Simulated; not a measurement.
# I6PdRb2, PBE: a self-consistent calculation at fixed positions

Program: an electronic-structure code (development build), plane waves with its own PAW datasets. The cell is strained, with displaced atoms. It was generated, and needn't be a real material.

## Input

Lengths are in Å, energies in eV and positions fractional. Keys for the starting density, mixing and convergence are left out.

```yaml
crystal:
  lattice:
    - [0.039213, 5.584893, 5.578692]
    - [5.589249, 0.008658, 5.609247]
    - [5.642648, 5.668847, -0.04474]
  atoms:
    - { symbol: I, position: [0.71511, 0.248814, 0.281418] }
    - { symbol: I, position: [0.247951, 0.770277, 0.193403] }
    - { symbol: I, position: [0.202723, 0.682296, 0.808675] }
    - { symbol: I, position: [0.695644, 0.283612, 0.8356] }
    - { symbol: I, position: [0.312363, 0.201275, 0.763008] }
    - { symbol: I, position: [0.75465, 0.784688, 0.231575] }
    - { symbol: Pd, position: [0.002946, 0.966995, 0.025406] }
    - { symbol: Rb, position: [0.174885, 0.293686, 0.237734] }
    - { symbol: Rb, position: [0.695508, 0.726503, 0.757905] }
kpoints:
  mp_grid: { grid: [3, 3, 3], shift: [0.0, 0.5, 0.5] }
magnetization:
  spin_polarized: false
scf:
  occupations: { method: fermi_dirac }
  lower_state_search: "off"
hamiltonian:
  pseudopotentials: { kind: paw }
  xc: pbe
basis:
  ecutwfc: 420
```

## Result

- Free energy: -58589.6123 eV per cell, -6509.9569 eV per atom (its zero depends on the PAW datasets)
- Energy extrapolated to zero smearing: -58589.5510 eV per cell
- Valence electrons: 138
- k-points at the start of the run: 14
- Spin: not polarised

Electrons near each atom are the smooth valence density's integral over a sphere (radii in Å: I 1.40, Pd 1.40, Rb 1.40). The spheres may overlap, only waves up to 11 Å⁻¹ are summed, and the values aren't ionic charges.

| Atom | Electrons |
|---|---|
| I 1 | 15.03 |
| I 2 | 15.25 |
| I 3 | 15.06 |
| I 4 | 15.09 |
| I 5 | 15.04 |
| I 6 | 15.17 |
| Pd 7 | 17.45 |
| Rb 8 | 7.46 |
| Rb 9 | 7.47 |

Long-wave Fourier components of the smooth valence density, as its integral over the cell times exp(-iG·r), in electrons:

| h k l | d, Å | Re | Im |
|---|---|---|---|
| 0 0 1 | 6.550 | 35.3 | -4.39 |
| 1 1 1 | 6.481 | 21.5 | -0.75 |
| 0 1 0 | 6.467 | 13.2 | 2.68 |
| 1 0 0 | 6.421 | 8.03 | 0.68 |
| 1 0 1 | 5.622 | 31.2 | -16.8 |
| 1 1 0 | 5.616 | 27.6 | 16.1 |
| 0 1 1 | 5.596 | 26.4 | -1.47 |
| 0 1 -1 | 4.000 | -1.68 | 16.6 |
| 1 1 2 | 3.999 | 6.20 | 4.38 |
| 1 0 -1 | 3.969 | -1.79 | 4.46 |
| 1 2 1 | 3.959 | 0.72 | -6.09 |
| 2 1 1 | 3.947 | -3.61 | 24.5 |
| 1 -1 0 | 3.934 | -2.79 | -13.1 |
| 1 0 2 | 3.417 | 6.17 | -7.31 |

This state isn't known to be the ground state.
